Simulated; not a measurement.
# Bi2Li2F8, BLYP: a self-consistent calculation at fixed positions

Program: an electronic-structure code (development build), plane waves with its own PAW datasets. The cell is strained, with displaced atoms. It was generated, and needn't be a real material.

## Input

Lengths are in Å, energies in eV and positions fractional. Keys for the starting density, mixing and convergence are left out.

```yaml
crystal:
  lattice:
    - [0.000768, 5.3004, -0.000301]
    - [5.298032, 0.000768, 0.000265]
    - [2.649118, 2.650906, -5.65769]
  atoms:
    - { symbol: Bi, position: [0.987962, 0.982355, 0.009292] }
    - { symbol: Bi, position: [0.746547, 0.269885, 0.501503] }
    - { symbol: Li, position: [0.474786, 0.475911, 0.995867] }
    - { symbol: Li, position: [0.22758, 0.70996, 0.512864] }
    - { symbol: F, position: [0.342503, 0.401245, 0.654705] }
    - { symbol: F, position: [0.131549, 0.249783, 0.178377] }
    - { symbol: F, position: [0.030422, 0.952989, 0.653726] }
    - { symbol: F, position: [0.702131, 0.594945, 0.152611] }
    - { symbol: F, position: [0.433455, 0.838344, 0.859795] }
    - { symbol: F, position: [0.596908, 0.012287, 0.345517] }
    - { symbol: F, position: [0.732164, 0.284949, 0.82071] }
    - { symbol: F, position: [0.030482, 0.644001, 0.342114] }
kpoints:
  mp_grid: { grid: [4, 4, 3], shift: [0.5, 0.5, 0.5] }
magnetization:
  spin_polarized: false
scf:
  occupations: { method: fermi_dirac }
  lower_state_search: "off"
hamiltonian:
  pseudopotentials: { kind: paw }
  xc: blyp
basis:
  ecutwfc: 420
```

## Result

- Free energy: -31756.1439 eV per cell, -2646.3453 eV per atom (its zero depends on the PAW datasets)
- Energy extrapolated to zero smearing: -31756.1439 eV per cell
- Valence electrons: 92
- k-points at the start of the run: 24
- Spin: not polarised

Electrons near each atom are the smooth valence density's integral over a sphere (radii in Å: Bi 1.40, Li 1.40, F 0.96). The spheres may overlap, only waves up to 11 Å⁻¹ are summed, and the values aren't ionic charges.

| Atom | Electrons |
|---|---|
| Bi 1 | 12.47 |
| Bi 2 | 12.66 |
| Li 3 | 3.63 |
| Li 4 | 3.56 |
| F 5 | 6.74 |
| F 6 | 6.72 |
| F 7 | 6.70 |
| F 8 | 6.72 |
| F 9 | 6.70 |
| F 10 | 6.70 |
| F 11 | 6.74 |
| F 12 | 6.76 |

Long-wave Fourier components of the smooth valence density, as the integral over the cell of the density times exp(-iG·r), in electrons:

| h k l | d, Å | Re | Im |
|---|---|---|---|
| 0 0 1 | 5.658 | -1.16 | -0.67 |
| 1 0 1 | 4.800 | 7.89 | -10.3 |
| 1 0 0 | 4.800 | 8.37 | 10.2 |
| 0 1 0 | 4.798 | 6.87 | -8.79 |
| 0 1 1 | 4.798 | 10.9 | 11.9 |
| 1 1 1 | 3.748 | -1.17 | 5.39 |
| 1 -1 0 | 3.747 | -0.23 | -1.16 |
| 1 1 2 | 3.124 | 16.0 | -2.32 |
| 1 1 0 | 3.124 | 17.1 | 1.33 |
| 1 -1 1 | 3.124 | 17.8 | 1.98 |
| 1 -1 -1 | 3.123 | 18.7 | 2.74 |
| 1 0 2 | 3.073 | -3.39 | -4.06 |
| 1 0 -1 | 3.073 | -2.61 | 4.23 |
| 0 1 -1 | 3.073 | 1.09 | 2.22 |

This state isn't known to be the ground state.
